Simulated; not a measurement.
# Li8S8H8, PBE: a self-consistent calculation at fixed positions

Program: an electronic-structure code (development build), plane waves with its own PAW datasets. The cell is strained, with displaced atoms. It was generated, and needn't be a real material.

## Input

Lengths are in Å, energies in eV and positions fractional. Keys for the starting density, mixing and convergence are left out.

```yaml
crystal:
  lattice:
    - [-6.236683, 0.009867, 0.087006]
    - [-0.112396, -2.647021, 8.540045]
    - [-0.086936, 5.711766, 5.835221]
  atoms:
    - { symbol: Li, position: [0.496932, 0.261187, 0.11995] }
    - { symbol: Li, position: [0.511397, 0.256234, 0.616569] }
    - { symbol: Li, position: [0.506802, 0.740863, 0.381499] }
    - { symbol: Li, position: [0.491878, 0.735469, 0.885478] }
    - { symbol: Li, position: [0.006495, 0.253044, 0.126362] }
    - { symbol: Li, position: [0.993761, 0.253567, 0.630762] }
    - { symbol: Li, position: [0.992195, 0.75633, 0.377025] }
    - { symbol: Li, position: [0.011721, 0.750866, 0.882266] }
    - { symbol: S, position: [0.257638, 0.228318, 0.380571] }
    - { symbol: S, position: [0.246038, 0.248346, 0.871864] }
    - { symbol: S, position: [0.245775, 0.738532, 0.131231] }
    - { symbol: S, position: [0.258241, 0.740076, 0.627663] }
    - { symbol: S, position: [0.747818, 0.504227, 0.484509] }
    - { symbol: S, position: [0.756135, 0.49873, 0.992072] }
    - { symbol: S, position: [0.753384, 0.997276, 0.23801] }
    - { symbol: S, position: [0.737932, 0.996086, 0.734673] }
    - { symbol: H, position: [0.740072, 0.500391, 0.310449] }
    - { symbol: H, position: [0.751771, 0.495766, 0.818448] }
    - { symbol: H, position: [0.74263, 0.995815, 0.078441] }
    - { symbol: H, position: [0.747947, 0.993352, 0.573578] }
    - { symbol: H, position: [0.254337, 0.067158, 0.455845] }
    - { symbol: H, position: [0.235086, 0.064909, 0.958716] }
    - { symbol: H, position: [0.235762, 0.564738, 0.21421] }
    - { symbol: H, position: [0.253817, 0.566212, 0.701801] }
kpoints:
  mp_grid: { grid: [3, 3, 3], shift: [0.5, 0.5, 0.5] }
magnetization:
  spin_polarized: false
scf:
  occupations: { method: cold, width: 0.0191 }
  lower_state_search: "off"
hamiltonian:
  pseudopotentials: { kind: paw }
  xc: pbe
basis:
  ecutwfc: 420
```

## Result

- Free energy: -8999.0354 eV per cell, -374.9598 eV per atom (its zero depends on the PAW datasets)
- Energy extrapolated to zero smearing: -8999.0354 eV per cell
- Valence electrons: 80
- k-points at the start of the run: 14
- Spin: not polarised

Electrons near each atom are the smooth valence density's integral over a sphere (radii in Å: Li 1.40, S 1.32, H 0.66). The spheres may overlap, only waves up to 11 Å⁻¹ are summed, and the values aren't ionic charges.

| Atom | Electrons |
|---|---|
| Li 1 | 2.67 |
| Li 2 | 2.69 |
| Li 3 | 2.73 |
| Li 4 | 2.70 |
| Li 5 | 2.69 |
| Li 6 | 2.63 |
| Li 7 | 2.71 |
| Li 8 | 2.66 |
| S 9 | 5.59 |
| S 10 | 5.42 |
| S 11 | 5.49 |
| S 12 | 5.49 |
| S 13 | 5.46 |
| S 14 | 5.45 |
| S 15 | 5.56 |
| S 16 | 5.54 |
| H 17 | 0.67 |
| H 18 | 0.67 |
| H 19 | 0.79 |
| H 20 | 0.77 |
| H 21 | 0.83 |
| H 22 | 0.66 |
| H 23 | 0.73 |
| H 24 | 0.73 |

Long-wave Fourier components of the smooth valence density, as its integral over the cell times exp(-iG·r), in electrons:

| h k l | d, Å | Re | Im |
|---|---|---|---|
| 0 1 0 | 7.865 | -0.55 | 0.38 |
| 0 1 1 | 7.308 | -0.41 | -0.30 |
| 0 0 1 | 7.183 | -0.31 | -0.32 |
| 1 0 0 | 6.235 | -0.39 | 0.04 |
| 1 1 0 | 4.927 | 0.09 | -0.04 |
| 1 -1 0 | 4.846 | 0.32 | 0.03 |
| 1 1 1 | 4.808 | 0.32 | 0.09 |
| 1 0 1 | 4.734 | 1.37 | -0.76 |
| 1 0 -1 | 4.683 | 0.57 | 0.00 |
| 1 -1 -1 | 4.681 | 0.72 | 1.08 |
| 0 2 1 | 4.454 | -0.67 | 0.56 |
| 0 1 -1 | 4.370 | -1.00 | 0.17 |
| 0 1 2 | 4.081 | -12.5 | -3.45 |
| 0 2 0 | 3.932 | -12.3 | -3.90 |

This state isn't known to be the ground state.
